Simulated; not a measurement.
# Hf2O8Ge2, r2SCAN: a self-consistent calculation at fixed positions

Program: an electronic-structure code (development build), plane waves with its own PAW datasets. The cell is a crystal's, with a point defect. It was generated, and needn't be a real material.

## Input

Lengths are in Å, energies in eV and positions fractional. Keys for the starting density, mixing and convergence are left out.

```yaml
crystal:
  lattice:
    - [-3.372596, 3.260601, 3.225812]
    - [3.113654, -3.196832, 2.870127]
    - [3.423017, 3.247252, -3.155527]
  atoms:
    - { symbol: Hf, position: [0.89211, 0.12072, 0.755228] }
    - { symbol: Hf, position: [0.114237, 0.873077, 0.267406] }
    - { symbol: O, position: [0.364956, 0.627049, 0.746356] }
    - { symbol: Ge, position: [0.622601, 0.346739, 0.234918] }
    - { symbol: O, position: [0.251914, 0.189238, 0.052905] }
    - { symbol: Ge, position: [0.184059, 0.625133, 0.904722] }
    - { symbol: O, position: [0.643739, 0.185077, 0.424196] }
    - { symbol: O, position: [0.182726, 0.282691, 0.575394] }
    - { symbol: O, position: [0.752247, 0.819197, 0.920937] }
    - { symbol: O, position: [0.829935, 0.753315, 0.461321] }
    - { symbol: O, position: [0.362953, 0.824704, 0.561245] }
    - { symbol: O, position: [0.847454, 0.37449, 0.12093] }
kpoints:
  mp_grid: { grid: [4, 4, 4], shift: [0.5, 0.0, 0.5] }
magnetization:
  spin_polarized: false
scf:
  occupations: { method: methfessel_paxton, width: 0.0856 }
  lower_state_search: "off"
hamiltonian:
  pseudopotentials: { kind: paw }
  xc: r2scan
basis:
  ecutwfc: 500
```

## Result

- Free energy: -44611.7566 eV per cell, -3717.6464 eV per atom (its zero depends on the PAW datasets)
- Energy extrapolated to zero smearing: -44611.7573 eV per cell
- Valence electrons: 128
- k-points at the start of the run: 32
- Spin: not polarised

Electrons near each atom are the smooth valence density's integral over a sphere (radii in Å: Hf 1.40, O 0.95, Ge 1.40). The spheres may overlap, only waves up to 11 Å⁻¹ are summed, and the values aren't ionic charges.

| Atom | Electrons |
|---|---|
| Hf 1 | 24.71 |
| Hf 2 | 24.45 |
| O 3 | 5.92 |
| Ge 4 | 16.68 |
| O 5 | 5.94 |
| Ge 6 | 14.68 |
| O 7 | 6.02 |
| O 8 | 5.79 |
| O 9 | 5.69 |
| O 10 | 5.92 |
| O 11 | 5.74 |
| O 12 | 5.99 |

Long-wave Fourier components of the smooth valence density, as the integral over the cell of the density times exp(-iG·r), in electrons:

| h k l | d, Å | Re | Im |
|---|---|---|---|
| 1 0 -1 | 4.650 | 10.2 | -9.92 |
| 0 0 1 | 4.644 | 2.97 | -1.85 |
| 1 -1 0 | 4.566 | -5.83 | -2.37 |
| 1 0 0 | 4.492 | 26.7 | -2.59 |
| 0 1 -1 | 4.393 | -15.6 | -1.60 |
| 0 1 0 | 4.265 | 15.6 | -0.73 |
| 1 -1 -1 | 3.259 | 54.5 | 1.26 |
| 1 -1 1 | 3.253 | -59.5 | 6.17 |
| 1 1 -1 | 3.039 | 0.30 | 9.10 |
| 1 0 -2 | 2.715 | -12.8 | -11.4 |
| 2 -1 -1 | 2.706 | 14.3 | 7.67 |
| 2 -1 0 | 2.672 | 0.21 | 9.69 |
| 0 1 -2 | 2.659 | 3.61 | 4.98 |
| 2 0 -1 | 2.624 | 30.7 | 0.82 |

This state isn't known to be the ground state.
